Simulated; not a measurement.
# Tl2Ge2Se4, r2SCAN: a self-consistent calculation at fixed positions

Program: an electronic-structure code (development build), plane waves with its own PAW datasets. The cell is a known structure type with other elements put in, then strained and with its atoms displaced. It was generated, and needn't be a real material.

## Input

Lengths are in Å, energies in eV and positions fractional. Keys for the starting density, mixing and convergence are left out.

```yaml
crystal:
  lattice:
    - [0.017281, 0.064806, 6.582585]
    - [4.149199, -3.973073, 3.261472]
    - [4.198309, 4.039464, -3.239785]
  atoms:
    - { symbol: Tl, position: [0.276045, 0.989932, 0.019251] }
    - { symbol: Tl, position: [0.720759, 0.997013, 0.961935] }
    - { symbol: Ge, position: [0.770525, 0.501413, 0.495295] }
    - { symbol: Ge, position: [0.267505, 0.476309, 0.50787] }
    - { symbol: Se, position: [0.660897, 0.488, 0.820708] }
    - { symbol: Se, position: [0.153173, 0.20216, 0.507149] }
    - { symbol: Se, position: [0.310437, 0.491013, 0.131359] }
    - { symbol: Se, position: [0.762265, 0.851735, 0.479271] }
kpoints:
  mp_grid: { grid: [4, 3, 3], shift: [0.5, 0.5, 0.0] }
magnetization:
  spin_polarized: false
scf:
  occupations: { method: fermi_dirac }
  lower_state_search: "off"
hamiltonian:
  pseudopotentials: { kind: paw }
  xc: r2scan
basis:
  ecutwfc: 500
```

## Result

- Free energy: -53436.8853 eV per cell, -6679.6107 eV per atom (its zero depends on the PAW datasets)
- Energy extrapolated to zero smearing: -53436.8446 eV per cell
- Valence electrons: 118
- k-points at the start of the run: 18
- Spin: not polarised

Electrons near each atom are the smooth valence density's integral over a sphere (radii in Å: Tl 1.40, Ge 1.40, Se 1.40). The spheres may overlap, only waves up to 11 Å⁻¹ are summed, and the values aren't ionic charges.

| Atom | Electrons |
|---|---|
| Tl 1 | 11.17 |
| Tl 2 | 11.17 |
| Ge 3 | 12.97 |
| Ge 4 | 12.89 |
| Se 5 | 14.97 |
| Se 6 | 15.20 |
| Se 7 | 14.86 |
| Se 8 | 15.02 |

Long-wave Fourier components of the smooth valence density, as its integral over the cell times exp(-iG·r), in electrons:

| h k l | d, Å | Re | Im |
|---|---|---|---|
| 0 0 1 | 5.851 | -16.2 | 2.63 |
| 0 1 0 | 5.758 | -18.9 | -4.81 |
| 1 1 0 | 5.181 | -11.5 | 0.18 |
| 1 0 -1 | 5.156 | 1.11 | -3.30 |
| 1 0 0 | 5.152 | -6.79 | 1.23 |
| 1 1 -1 | 5.053 | 7.50 | 0.69 |
| 0 1 1 | 4.173 | 16.6 | 1.23 |
| 0 1 -1 | 4.038 | 11.6 | 5.32 |
| 2 1 -1 | 3.291 | 8.98 | 12.1 |
| 1 1 1 | 3.266 | 34.9 | 8.68 |
| 1 0 -2 | 3.228 | 37.8 | -3.26 |
| 1 0 1 | 3.225 | -32.0 | -7.54 |
| 1 -1 -1 | 3.221 | -33.0 | -7.22 |
| 1 2 0 | 3.208 | -30.8 | -0.88 |

This state isn't known to be the ground state.
